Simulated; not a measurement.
# PrTl6C3H3, PBE: a self-consistent calculation at fixed positions

Program: an electronic-structure code (development build), plane waves with its own PAW datasets. The cell is a known structure type with other elements put in, at an estimated volume. It was generated, and needn't be a real material.

## Input

Lengths are in Å, energies in eV and positions fractional. Keys for the starting density, mixing and convergence are left out.

```yaml
crystal:
  lattice:
    - [6.789436, 3.919887, 1.736815]
    - [-6.789436, 3.919887, 1.736815]
    - [0.0, -7.839761, 1.736815]
  atoms:
    - { symbol: Pr, position: [0.4832, 0.4833, 0.4832] }
    - { symbol: Tl, position: [0.3673, 0.3673, 0.7706] }
    - { symbol: Tl, position: [0.7706, 0.3673, 0.3673] }
    - { symbol: Tl, position: [0.3673, 0.7706, 0.3673] }
    - { symbol: Tl, position: [0.0705, 0.0705, 0.8155] }
    - { symbol: Tl, position: [0.8155, 0.0705, 0.0705] }
    - { symbol: Tl, position: [0.0705, 0.8155, 0.0705] }
    - { symbol: C, position: [0.097, 0.0969, 0.6381] }
    - { symbol: C, position: [0.6381, 0.097, 0.0969] }
    - { symbol: C, position: [0.0969, 0.6381, 0.097] }
    - { symbol: H, position: [0.869762, 0.869892, 0.352043] }
    - { symbol: H, position: [0.352043, 0.869763, 0.869892] }
    - { symbol: H, position: [0.869892, 0.352043, 0.869763] }
kpoints:
  mp_grid: { grid: [4, 4, 4], shift: [0.0, 0.0, 0.0] }
magnetization:
  spin_polarized: false
scf:
  occupations: { method: fermi_dirac }
  lower_state_search: "off"
hamiltonian:
  pseudopotentials: { kind: paw }
  xc: pbe
basis:
  ecutwfc: 420
```

## Result

- Free energy: -76358.8843 eV per cell, -5873.7603 eV per atom (its zero depends on the PAW datasets)
- Energy extrapolated to zero smearing: -76358.5805 eV per cell
- Valence electrons: 106
- k-points at the start of the run: 36
- Spin: not polarised

Electrons near each atom are the smooth valence density's integral over a sphere (radii in Å: Pr 1.40, Tl 1.40, C 1.06, H 0.66). The spheres may overlap, only waves up to 11 Å⁻¹ are summed, and the values aren't ionic charges.

| Atom | Electrons |
|---|---|
| Pr 1 | 10.47 |
| Tl 2 | 12.18 |
| Tl 3 | 12.18 |
| Tl 4 | 12.18 |
| Tl 5 | 12.13 |
| Tl 6 | 12.13 |
| Tl 7 | 12.13 |
| C 8 | 5.14 |
| C 9 | 5.14 |
| C 10 | 5.14 |
| H 11 | 0.61 |
| H 12 | 0.61 |
| H 13 | 0.61 |

Long-wave Fourier components of the smooth valence density, as its integral over the cell times exp(-iG·r), in electrons:

| h k l | d, Å | Re | Im |
|---|---|---|---|
| 1 -1 0 | 6.789 | 9.83 | 0.00 |
| 0 1 -1 | 6.789 | 9.83 | -0.01 |
| 1 0 -1 | 6.789 | 9.83 | 0.00 |
| 0 1 0 | 4.764 | 4.88 | -5.80 |
| 1 0 0 | 4.764 | 4.88 | -5.81 |
| 0 0 1 | 4.764 | 4.88 | -5.81 |
| 1 -2 1 | 3.920 | -16.7 | 2.32 |
| 2 -1 -1 | 3.920 | -16.7 | -2.31 |
| 1 1 -2 | 3.920 | -16.7 | 2.31 |
| 1 1 -1 | 3.900 | -2.07 | 30.4 |
| 1 -1 1 | 3.900 | -2.07 | 30.4 |
| 1 -1 -1 | 3.900 | -2.07 | -30.4 |
| 2 -2 0 | 3.395 | 21.4 | 0.01 |
| 0 2 -2 | 3.395 | 21.4 | -0.01 |

This state isn't known to be the ground state.
